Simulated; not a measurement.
# Br2Ce2O2, r2SCAN: a self-consistent calculation at fixed positions

Program: an electronic-structure code (development build), plane waves with its own PAW datasets. The cell is a known structure type with other elements put in, at an estimated volume. It was generated, and needn't be a real material.

## Input

Lengths are in Å, energies in eV and positions fractional. Keys for the starting density, mixing and convergence are left out.

```yaml
crystal:
  lattice:
    - [4.240286, 0.0, 0.0]
    - [0.0, 4.240286, 0.0]
    - [0.0, 0.0, 7.111553]
  atoms:
    - { symbol: Br, position: [0.25, 0.25, 0.6299] }
    - { symbol: Br, position: [0.75, 0.75, 0.3701] }
    - { symbol: Ce, position: [0.25, 0.25, 0.17482] }
    - { symbol: Ce, position: [0.75, 0.75, 0.82518] }
    - { symbol: O, position: [0.25, 0.75, 0.0] }
    - { symbol: O, position: [0.75, 0.25, 0.0] }
kpoints:
  mp_grid: { grid: [4, 4, 3], shift: [0.0, 0.0, 0.5] }
magnetization:
  spin_polarized: false
scf:
  occupations: { method: cold, width: 0.0145 }
hamiltonian:
  pseudopotentials: { kind: paw }
  xc: r2scan
basis:
  ecutwfc: 500
```

## Result

- Free energy: -19914.6974 eV per cell, -3319.1162 eV per atom (its zero depends on the PAW datasets)
- Energy extrapolated to zero smearing: -19914.6972 eV per cell
- Valence electrons: 50
- k-points at the start of the run: 12
- Spin: not polarised

Electrons near each atom are the smooth valence density's integral over a sphere (radii in Å: Br 1.40, Ce 1.40, O 0.95). The spheres may overlap, only waves up to 11 Å⁻¹ are summed, and the values aren't ionic charges.

| Atom | Electrons |
|---|---|
| Br 1 | 6.16 |
| Br 2 | 6.16 |
| Ce 3 | 9.21 |
| Ce 4 | 9.21 |
| O 5 | 5.67 |
| O 6 | 5.67 |

Long-wave Fourier components of the smooth valence density, as its integral over the cell times exp(-iG·r), in electrons:

| h k l | d, Å | Re | Im |
|---|---|---|---|
| 0 0 1 | 7.112 | 12.3 | 0.00 |
| 0 1 1 | 3.642 | -5.01 | 0.00 |
| 0 1 -1 | 3.642 | 5.01 | 0.00 |
| 1 0 1 | 3.642 | -5.01 | 0.00 |
| 1 0 -1 | 3.642 | 5.01 | 0.00 |
| 0 0 2 | 3.556 | 2.75 | 0.00 |
| 1 1 0 | 2.998 | -5.74 | 0.00 |
| 1 -1 0 | 2.998 | 5.74 | 0.00 |
| 1 1 1 | 2.763 | 8.40 | 0.00 |
| 1 1 -1 | 2.763 | 8.40 | 0.00 |
| 1 -1 1 | 2.763 | -8.40 | 0.00 |
| 1 -1 -1 | 2.763 | -8.40 | 0.00 |
| 0 1 2 | 2.725 | -11.0 | 0.00 |
| 0 1 -2 | 2.725 | 11.0 | 0.00 |

This state isn't known to be the ground state.
